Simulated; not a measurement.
# BaHSiSn, r2SCAN: a self-consistent calculation at fixed positions

Program: an electronic-structure code (development build), plane waves with its own PAW datasets. The cell is a known structure type with other elements put in, then strained and with its atoms displaced. It was generated, and needn't be a real material.

## Input

Lengths are in Å, energies in eV and positions fractional. Keys for the starting density, mixing and convergence are left out.

```yaml
crystal:
  lattice:
    - [4.45621, -0.010923, -0.016218]
    - [-2.237564, 3.839784, -0.004292]
    - [-0.019871, -0.017544, 5.387161]
  atoms:
    - { symbol: Ba, position: [0.946108, 0.967635, 0.995036] }
    - { symbol: H, position: [0.684175, 0.350637, 0.867076] }
    - { symbol: Si, position: [0.375372, 0.681834, 0.453339] }
    - { symbol: Sn, position: [0.68187, 0.338602, 0.548007] }
kpoints:
  mp_grid: { grid: [5, 5, 4], shift: [0.0, 0.0, 0.0] }
magnetization:
  spin_polarized: false
scf:
  occupations: { method: fermi_dirac }
  lower_state_search: "off"
hamiltonian:
  pseudopotentials: { kind: paw }
  xc: r2scan
basis:
  ecutwfc: 500
```

## Result

- Free energy: -12658.8414 eV per cell, -3164.7103 eV per atom (its zero depends on the PAW datasets)
- Energy extrapolated to zero smearing: -12658.8223 eV per cell
- Valence electrons: 29
- k-points at the start of the run: 51
- Spin: not polarised

Electrons near each atom are the smooth valence density's integral over a sphere (radii in Å: Ba 1.40, H 0.66, Si 1.40, Sn 1.40). The spheres may overlap, only waves up to 11 Å⁻¹ are summed, and the values aren't ionic charges.

| Atom | Electrons |
|---|---|
| Ba 1 | 7.38 |
| H 2 | 0.72 |
| Si 3 | 3.29 |
| Sn 4 | 12.51 |

Long-wave Fourier components of the smooth valence density, as its integral over the cell times exp(-iG·r), in electrons:

| h k l | d, Å | Re | Im |
|---|---|---|---|
| 0 0 1 | 5.387 | -6.30 | 3.46 |
| 1 -1 0 | 3.861 | -1.59 | -6.38 |
| 1 0 0 | 3.845 | -1.10 | 9.95 |
| 0 1 0 | 3.834 | -1.64 | -6.20 |
| 1 0 -1 | 3.144 | 10.5 | -3.99 |
| 1 -1 -1 | 3.143 | 5.37 | 7.12 |
| 1 -1 1 | 3.134 | 11.1 | 4.30 |
| 0 1 -1 | 3.133 | 5.15 | 7.51 |
| 1 0 1 | 3.115 | 4.30 | -5.71 |
| 0 1 1 | 3.114 | 10.8 | 4.75 |
| 0 0 2 | 2.693 | 9.23 | -3.01 |
| 2 -1 0 | 2.228 | 8.09 | -0.41 |
| 1 -2 0 | 2.222 | 8.30 | -0.24 |
| 1 0 -2 | 2.216 | -3.14 | 3.68 |

This state isn't known to be the ground state.
